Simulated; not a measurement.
# Os2CuClO2, PBE0: a self-consistent calculation at fixed positions

Program: an electronic-structure code (development build), plane waves with its own PAW datasets. The cell is a known structure type with other elements put in, at an estimated volume. It was generated, and needn't be a real material.

## Input

Lengths are in Å, energies in eV and positions fractional. Keys for the starting density, mixing and convergence are left out.

```yaml
crystal:
  lattice:
    - [1.84732026, 3.19965112, 0.0]
    - [-1.84732026, 3.19965112, 0.0]
    - [0.0, -2.13310041, 8.25170853]
  atoms:
    - { symbol: Os, position: [0.255, 0.255, 0.765], spin: 2.0 }
    - { symbol: Os, position: [0.745, 0.745, 0.235], spin: -2.0 }
    - { symbol: Cu, position: [0.5, 0.5, 0.5], spin: 1.0 }
    - { symbol: Cl, position: [0.0, 0.0, 0.0] }
    - { symbol: O, position: [0.437, 0.437, 0.311] }
    - { symbol: O, position: [0.563, 0.563, 0.689] }
kpoints:
  mp_grid: { grid: [6, 6, 2], shift: [0, 0, 0] }
magnetization:
  spin_polarized: true
scf:
  occupations: { method: fermi_dirac }
hamiltonian:
  pseudopotentials: { kind: paw }
  xc: pbe0
total_charge: -1
basis:
  ecutwfc: 420
```

## Result

- Free energy: -31582.1389 eV per cell, -5263.6898 eV per atom (its zero depends on the PAW datasets)
- Energy extrapolated to zero smearing: -31582.1260 eV per cell
- Valence electrons: 71
- k-points at the start of the run: 26
- Spin: collinear
- Total spin moment of the cell: about 0.0 μB

Electrons near each atom are the smooth valence density's integral over a sphere (radii in Å: Os 1.40, Cu 1.40, Cl 1.28, O 0.95). The spheres may overlap, only waves up to 11 Å⁻¹ are summed, and the values aren't ionic charges. The spin moments are the program's own, from other spheres that don't overlap.

| Atom | Electrons | Spin moment, μB |
|---|---|---|
| Os 1 | 14.58 | 1.48 |
| Os 2 | 14.58 | -1.48 |
| Cu 3 | 21.17 | 0.00 |
| Cl 4 | 6.28 | 0.00 |
| O 5 | 5.93 | -0.02 |
| O 6 | 5.93 | 0.02 |

Long-wave Fourier components of the smooth valence density, as its integral over the cell times exp(-iG·r), in electrons:

| h k l | d, Å | Re | Im |
|---|---|---|---|
| 0 0 1 | 8.252 | -13.4 | 0.00 |
| 0 0 2 | 4.126 | -9.15 | 0.00 |
| 0 1 0 | 3.173 | -20.2 | 0.00 |
| 1 1 -1 | 3.173 | -20.2 | 0.00 |
| 1 0 0 | 3.173 | -20.2 | 0.00 |
| 0 1 -1 | 3.098 | 5.93 | 0.00 |
| 1 0 -1 | 3.098 | 5.93 | 0.00 |
| 1 1 0 | 3.098 | 5.92 | 0.00 |
| 0 1 1 | 2.842 | 34.4 | 0.00 |
| 1 0 1 | 2.842 | 34.4 | 0.00 |
| 1 1 -2 | 2.842 | 34.3 | 0.00 |
| 0 0 3 | 2.751 | -7.85 | 0.00 |
| 0 1 -2 | 2.687 | -10.1 | 0.00 |
| 1 1 1 | 2.687 | -10.1 | 0.00 |

This state isn't known to be the ground state.
